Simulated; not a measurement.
# Cs4Ga2As4, PBE0: a self-consistent calculation at fixed positions

Program: an electronic-structure code (development build), plane waves with its own PAW datasets. The cell is a known structure type with other elements put in, then strained and with its atoms displaced. It was generated, and needn't be a real material.

## Input

Lengths are in Å, energies in eV and positions fractional. Keys for the starting density, mixing and convergence are left out.

```yaml
crystal:
  lattice:
    - [0.032072, -0.046697, 7.137568]
    - [6.965183, -3.948969, 3.628555]
    - [6.924508, 3.932661, -3.560948]
  atoms:
    - { symbol: Cs, position: [0.341993, 0.003012, 0.692481] }
    - { symbol: Cs, position: [0.641983, 0.990538, 0.295248] }
    - { symbol: Cs, position: [0.156891, 0.686439, 0.01983] }
    - { symbol: Cs, position: [0.845245, 0.294163, 0.991573] }
    - { symbol: Ga, position: [0.266105, 0.496843, 0.51485] }
    - { symbol: Ga, position: [0.775006, 0.466652, 0.515397] }
    - { symbol: As, position: [0.336145, 0.756658, 0.43553] }
    - { symbol: As, position: [0.682448, 0.212996, 0.572839] }
    - { symbol: As, position: [0.175903, 0.43037, 0.774444] }
    - { symbol: As, position: [0.838782, 0.568435, 0.236384] }
kpoints:
  mp_grid: { grid: [2, 2, 2], shift: [0, 0, 0] }
magnetization:
  spin_polarized: false
scf:
  occupations: { method: fermi_dirac }
hamiltonian:
  pseudopotentials: { kind: paw }
  xc: pbe0
basis:
  ecutwfc: 420
```

## Result

The hybrid ran on the mesh above. Its free energy and density were then corrected to a 4×3×3 mesh, by adding the change that a PBE run showed between the two meshes.

- Free energy: -49697.8934 eV per cell, -4969.7893 eV per atom (its zero depends on the PAW datasets)
- Valence electrons: 122
- k-points at the start of the run: 8
- Spin: not polarised

Electrons near each atom are the smooth valence density's integral over a sphere (radii in Å: Cs 1.40, Ga 1.40, As 1.40). The spheres may overlap, only waves up to 11 Å⁻¹ are summed, and the values aren't ionic charges.

| Atom | Electrons |
|---|---|
| Cs 1 | 6.69 |
| Cs 2 | 6.68 |
| Cs 3 | 6.69 |
| Cs 4 | 6.70 |
| Ga 5 | 11.90 |
| Ga 6 | 11.85 |
| As 7 | 13.93 |
| As 8 | 13.92 |
| As 9 | 13.92 |
| As 10 | 13.89 |

Long-wave Fourier components of the smooth valence density, as its integral over the cell times exp(-iG·r), in electrons:

| h k l | d, Å | Re | Im |
|---|---|---|---|
| 0 1 1 | 6.945 | 33.0 | 0.46 |
| 0 1 0 | 6.830 | -35.6 | -2.43 |
| 0 0 1 | 6.817 | -36.1 | 2.14 |
| 1 1 0 | 6.372 | 1.38 | 1.61 |
| 1 0 -1 | 6.324 | -0.38 | -0.27 |
| 1 1 -1 | 5.311 | -2.15 | -0.68 |
| 1 0 0 | 5.242 | 0.94 | -0.37 |
| 1 2 0 | 4.236 | 21.2 | -0.72 |
| 1 0 -2 | 4.202 | -23.4 | 0.00 |
| 1 1 1 | 4.195 | -25.8 | 2.29 |
| 1 -1 -1 | 4.173 | 28.1 | -2.62 |
| 0 2 1 | 3.990 | -22.8 | 0.69 |
| 0 1 2 | 3.982 | -21.8 | -1.32 |
| 0 1 -1 | 3.917 | -12.0 | 1.91 |

This state isn't known to be the ground state.
